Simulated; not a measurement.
# Rb3Br6Sc, Hartree-Fock: a self-consistent calculation at fixed positions

Program: an electronic-structure code (development build), plane waves with its own PAW datasets. The cell is a known structure type with other elements put in, then strained and with its atoms displaced. It was generated, and needn't be a real material.

## Input

Lengths are in Å, energies in eV and positions fractional. Keys for the starting density, mixing and convergence are left out.

```yaml
crystal:
  lattice:
    - [0.011047, 5.441987, 5.445998]
    - [5.459566, -0.000213, 5.457258]
    - [5.457641, 5.451321, 0.001713]
  atoms:
    - { symbol: Rb, position: [0.259641, 0.252095, 0.243919] }
    - { symbol: Rb, position: [0.746364, 0.745515, 0.766692] }
    - { symbol: Rb, position: [0.4938, 0.500321, 0.493514] }
    - { symbol: Br, position: [0.236524, 0.764482, 0.779238] }
    - { symbol: Br, position: [0.778885, 0.232769, 0.772859] }
    - { symbol: Br, position: [0.781041, 0.227876, 0.225235] }
    - { symbol: Br, position: [0.226418, 0.77612, 0.239258] }
    - { symbol: Br, position: [0.79345, 0.765491, 0.218231] }
    - { symbol: Br, position: [0.213111, 0.22207, 0.776089] }
    - { symbol: Sc, position: [0.014165, 0.987929, 0.005567] }
kpoints:
  mp_grid: { grid: [2, 2, 2], shift: [0, 0, 0] }
magnetization:
  spin_polarized: false
scf:
  occupations: { method: cold, width: 0.0337 }
hamiltonian:
  pseudopotentials: { kind: paw }
  xc: hf
basis:
  ecutwfc: 420
```

## Result

The hybrid ran on the mesh above. Its free energy and density were then corrected to a 3×3×3 mesh, by adding the change that a PBE run showed between the two meshes.

- Free energy: -28277.7711 eV per cell, -2827.7771 eV per atom (its zero depends on the PAW datasets)
- Valence electrons: 80
- k-points at the start of the run: 8
- Spin: not polarised

Electrons near each atom are the smooth valence density's integral over a sphere (radii in Å: Rb 1.40, Br 1.40, Sc 1.40). The spheres may overlap, only waves up to 11 Å⁻¹ are summed, and the values aren't ionic charges.

| Atom | Electrons |
|---|---|
| Rb 1 | 7.42 |
| Rb 2 | 7.42 |
| Rb 3 | 7.58 |
| Br 4 | 6.29 |
| Br 5 | 6.26 |
| Br 6 | 6.28 |
| Br 7 | 6.32 |
| Br 8 | 6.30 |
| Br 9 | 6.33 |
| Sc 10 | 9.79 |

Long-wave Fourier components of the smooth valence density, as its integral over the cell times exp(-iG·r), in electrons:

| h k l | d, Å | Re | Im |
|---|---|---|---|
| 0 1 0 | 6.298 | 6.11 | 0.70 |
| 1 1 1 | 6.298 | 7.44 | -1.07 |
| 0 0 1 | 6.295 | 8.26 | -0.66 |
| 1 0 0 | 6.281 | 7.75 | -1.20 |
| 0 1 1 | 5.453 | 13.4 | 0.77 |
| 1 1 0 | 5.451 | 13.9 | -0.73 |
| 1 0 1 | 5.447 | 13.3 | -0.06 |
| 1 2 1 | 3.860 | 15.7 | -1.13 |
| 1 1 2 | 3.857 | 15.6 | 1.11 |
| 0 1 -1 | 3.856 | 15.6 | 1.08 |
| 1 0 -1 | 3.850 | 16.1 | 0.55 |
| 1 -1 0 | 3.850 | 15.5 | -1.22 |
| 2 1 1 | 3.849 | 16.1 | -1.21 |
| 1 2 2 | 3.291 | 1.44 | -0.54 |

This state isn't known to be the ground state.
